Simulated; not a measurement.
# OCN2H5, r2SCAN: a self-consistent calculation at fixed positions

Program: an electronic-structure code (development build), plane waves with its own PAW datasets. The system is an isolated atom, molecule or cluster in a periodic box.

## Input

Lengths are in Å, energies in eV and positions fractional. Keys for the starting density, mixing and convergence are left out.

```yaml
crystal:
  lattice:
    - [10.79447, 0.0, 0.0]
    - [0.0, 10.81615, 0.0]
    - [0.0, 0.0, 11.009372]
  atoms:
    - { symbol: O, position: [0.419377121, 0.638061424, 0.507586033] }
    - { symbol: C, position: [0.502565611, 0.542357339, 0.542407951] }
    - { symbol: "N", position: [0.446128069, 0.422353441, 0.524299501], spin: 1.0 }
    - { symbol: "N", position: [0.621315191, 0.561207535, 0.454284725] }
    - { symbol: H, position: [0.351533067, 0.625578837, 0.575017969] }
    - { symbol: H, position: [0.525254791, 0.556413067, 0.628874505] }
    - { symbol: H, position: [0.514388358, 0.35511588, 0.528948983] }
    - { symbol: H, position: [0.584118085, 0.550512055, 0.371125495] }
    - { symbol: H, position: [0.648466933, 0.64488412, 0.47706447] }
kpoints:
  mp_grid: { grid: [1, 1, 1], shift: [0.0, 0.0, 0.0] }
magnetization:
  spin_polarized: true
scf:
  occupations: { method: fermi_dirac }
hamiltonian:
  pseudopotentials: { kind: paw }
  xc: r2scan
basis:
  ecutwfc: 500
```

## Result

- Free energy: -1667.1056 eV per cell, -185.2340 eV per atom (its zero depends on the PAW datasets)
- Energy extrapolated to zero smearing: -1667.1056 eV per cell
- Valence electrons: 25
- k-points at the start of the run: 1
- Spin: collinear
- Total spin moment of the cell: about 1.0 μB

Electrons near each atom are the smooth valence density's integral over a sphere (radii in Å: O 0.95, C 1.06, N 1.02, H 0.66). The spheres may overlap, only waves up to 11 Å⁻¹ are summed, and the values aren't ionic charges. The spin moments are the program's own, from other spheres that don't overlap.

| Atom | Electrons | Spin moment, μB |
|---|---|---|
| O 1 | 5.91 | 0.00 |
| C 2 | 4.87 | -0.01 |
| N 3 | 5.03 | 0.25 |
| N 4 | 5.36 | 0.02 |
| H 5 | 0.87 | 0.00 |
| H 6 | 1.02 | 0.02 |
| H 7 | 0.93 | -0.01 |
| H 8 | 0.98 | 0.00 |
| H 9 | 1.03 | 0.00 |

Long-wave Fourier components of the smooth valence density, as its integral over the cell times exp(-iG·r), in electrons:

| h k l | d, Å | Re | Im |
|---|---|---|---|
| 0 0 1 | 11.009 | -23.2 | 0.96 |
| 0 1 0 | 10.816 | -19.9 | 6.27 |
| 1 0 0 | 10.794 | -20.8 | -0.40 |
| 0 1 1 | 7.716 | 18.7 | -6.49 |
| 0 1 -1 | 7.716 | 18.0 | -5.09 |
| 1 0 1 | 7.708 | 21.1 | -0.63 |
| 1 0 -1 | 7.708 | 17.4 | 1.88 |
| 1 1 0 | 7.641 | 16.5 | -5.19 |
| 1 -1 0 | 7.641 | 16.7 | 4.19 |
| 1 1 1 | 6.277 | -17.1 | 6.19 |
| 1 1 -1 | 6.277 | -13.6 | 2.96 |
| 1 -1 1 | 6.277 | -16.6 | -3.68 |
| 1 -1 -1 | 6.277 | -14.0 | -4.44 |
| 0 0 2 | 5.505 | 18.5 | -1.64 |

This state isn't known to be the ground state.
